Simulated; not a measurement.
# S4Lu2Pd3, PBE: a self-consistent calculation at fixed positions

Program: an electronic-structure code (development build), plane waves with its own PAW datasets. The cell is a known structure type with other elements put in, at an estimated volume. It was generated, and needn't be a real material.

## Input

Lengths are in Å, energies in eV and positions fractional. Keys for the starting density, mixing and convergence are left out.

```yaml
crystal:
  lattice:
    - [2.933226, 0.0, 4.963772]
    - [2.934395, -6.556211, 0.0]
    - [2.935565, 0.0, -4.963772]
  atoms:
    - { symbol: S, position: [0.557, 0.214, 0.22] }
    - { symbol: S, position: [0.229, 0.214, 0.566] }
    - { symbol: S, position: [0.443, 0.786, 0.78] }
    - { symbol: S, position: [0.771, 0.786, 0.434] }
    - { symbol: Lu, position: [0.163, 0.674, 0.163] }
    - { symbol: Lu, position: [0.837, 0.326, 0.837] }
    - { symbol: Pd, position: [0.5, 0.0, 0.5] }
    - { symbol: Pd, position: [0.0, 0.0, 0.5] }
    - { symbol: Pd, position: [0.5, 0.0, 0.0] }
kpoints:
  mp_grid: { grid: [4, 3, 4], shift: [0.5, 0.0, 0.5] }
magnetization:
  spin_polarized: false
scf:
  occupations: { method: gaussian, width: 0.0241 }
  lower_state_search: "off"
hamiltonian:
  pseudopotentials: { kind: paw }
  xc: pbe
basis:
  ecutwfc: 420
```

## Result

- Free energy: -53991.1639 eV per cell, -5999.0182 eV per atom (its zero depends on the PAW datasets)
- Energy extrapolated to zero smearing: -53991.1627 eV per cell
- Valence electrons: 128
- k-points at the start of the run: 24
- Spin: not polarised

Electrons near each atom are the smooth valence density's integral over a sphere (radii in Å: S 1.32, Lu 1.40, Pd 1.40). The spheres may overlap, only waves up to 11 Å⁻¹ are summed, and the values aren't ionic charges.

| Atom | Electrons |
|---|---|
| S 1 | 5.85 |
| S 2 | 5.85 |
| S 3 | 5.85 |
| S 4 | 5.85 |
| Lu 5 | 22.56 |
| Lu 6 | 22.56 |
| Pd 7 | 18.14 |
| Pd 8 | 18.08 |
| Pd 9 | 18.21 |

Long-wave Fourier components of the smooth valence density, as its integral over the cell times exp(-iG·r), in electrons:

| h k l | d, Å | Re | Im |
|---|---|---|---|
| 0 1 0 | 6.556 | 32.5 | 0.00 |
| 1 0 -1 | 4.964 | 17.9 | 0.00 |
| 0 0 1 | 4.715 | 0.42 | 0.00 |
| 0 1 1 | 4.715 | 0.41 | 0.00 |
| 1 0 0 | 4.714 | -0.23 | 0.00 |
| 1 1 0 | 4.714 | -0.24 | 0.00 |
| 1 1 -1 | 3.958 | -33.5 | 0.00 |
| 1 -1 -1 | 3.958 | -33.5 | 0.00 |
| 0 2 1 | 3.306 | -45.7 | 0.00 |
| 0 1 -1 | 3.306 | -45.7 | 0.00 |
| 1 2 0 | 3.305 | -45.4 | 0.00 |
| 1 -1 0 | 3.305 | -45.4 | 0.00 |
| 0 2 0 | 3.278 | 5.99 | 0.00 |
| 1 1 1 | 2.934 | 32.0 | 0.00 |

This state isn't known to be the ground state.
